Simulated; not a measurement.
# Si4Al4InY, r2SCAN: a self-consistent calculation at fixed positions

Program: an electronic-structure code (development build), plane waves with its own PAW datasets. The cell is a crystal's, with a point defect. It was generated, and needn't be a real material.

## Input

Lengths are in Å, energies in eV and positions fractional. Keys for the starting density, mixing and convergence are left out.

```yaml
crystal:
  lattice:
    - [6.274107, 3.677693, -0.108062]
    - [-2.113316, 3.715706, 0.019203]
    - [4.093887, -0.041855, 6.487974]
  atoms:
    - { symbol: Si, position: [0.012413, 0.598626, 0.268703] }
    - { symbol: Si, position: [0.508476, 0.20699, 0.294314] }
    - { symbol: Si, position: [0.444903, 0.863334, 0.738239] }
    - { symbol: Si, position: [0.955436, 0.403804, 0.72448] }
    - { symbol: Al, position: [0.358813, 0.309715, 0.624619] }
    - { symbol: Al, position: [0.842557, 0.806974, 0.624851] }
    - { symbol: Al, position: [0.154546, 0.152513, 0.34473] }
    - { symbol: Al, position: [0.642907, 0.725357, 0.36745] }
    - { symbol: In, position: [0.005049, 0.069563, 0.009164] }
    - { symbol: "Y", position: [0.494037, 0.501269, 0.041498] }
kpoints:
  mp_grid: { grid: [3, 5, 3], shift: [0.0, 0.0, 0.5] }
magnetization:
  spin_polarized: false
scf:
  occupations: { method: fermi_dirac }
  lower_state_search: "off"
hamiltonian:
  pseudopotentials: { kind: paw }
  xc: r2scan
basis:
  ecutwfc: 500
```

## Result

- Free energy: -14188.7152 eV per cell, -1418.8715 eV per atom (its zero depends on the PAW datasets)
- Energy extrapolated to zero smearing: -14188.6649 eV per cell
- Valence electrons: 52
- k-points at the start of the run: 23
- Spin: not polarised

Electrons near each atom are the smooth valence density's integral over a sphere (radii in Å: Si 1.40, Al 1.40, In 1.40, Y 1.40). The spheres may overlap, only waves up to 11 Å⁻¹ are summed, and the values aren't ionic charges.

| Atom | Electrons |
|---|---|
| Si 1 | 3.59 |
| Si 2 | 3.77 |
| Si 3 | 3.48 |
| Si 4 | 3.40 |
| Al 5 | 2.35 |
| Al 6 | 2.24 |
| Al 7 | 2.21 |
| Al 8 | 2.28 |
| In 9 | 11.40 |
| Y 10 | 8.85 |

Long-wave Fourier components of the smooth valence density, as its integral over the cell times exp(-iG·r), in electrons:

| h k l | d, Å | Re | Im |
|---|---|---|---|
| 0 0 1 | 6.549 | 12.5 | -3.21 |
| 1 0 0 | 6.438 | 2.04 | -0.94 |
| 1 0 1 | 6.277 | 2.86 | 0.55 |
| 0 1 0 | 4.075 | 0.49 | -4.12 |
| 0 1 -1 | 4.052 | 3.10 | -5.35 |
| 1 0 -1 | 3.793 | 3.18 | -1.77 |
| 1 1 0 | 3.706 | 8.66 | -3.91 |
| 1 0 2 | 3.695 | 2.93 | 1.29 |
| 1 -1 1 | 3.663 | 9.52 | 0.79 |
| 2 0 1 | 3.635 | 9.46 | -3.15 |
| 0 0 2 | 3.275 | 7.45 | -3.48 |
| 1 1 -1 | 3.235 | 11.3 | -1.92 |
| 1 -1 0 | 3.229 | 11.4 | 2.43 |
| 2 0 0 | 3.219 | 17.8 | 1.19 |

This state isn't known to be the ground state.
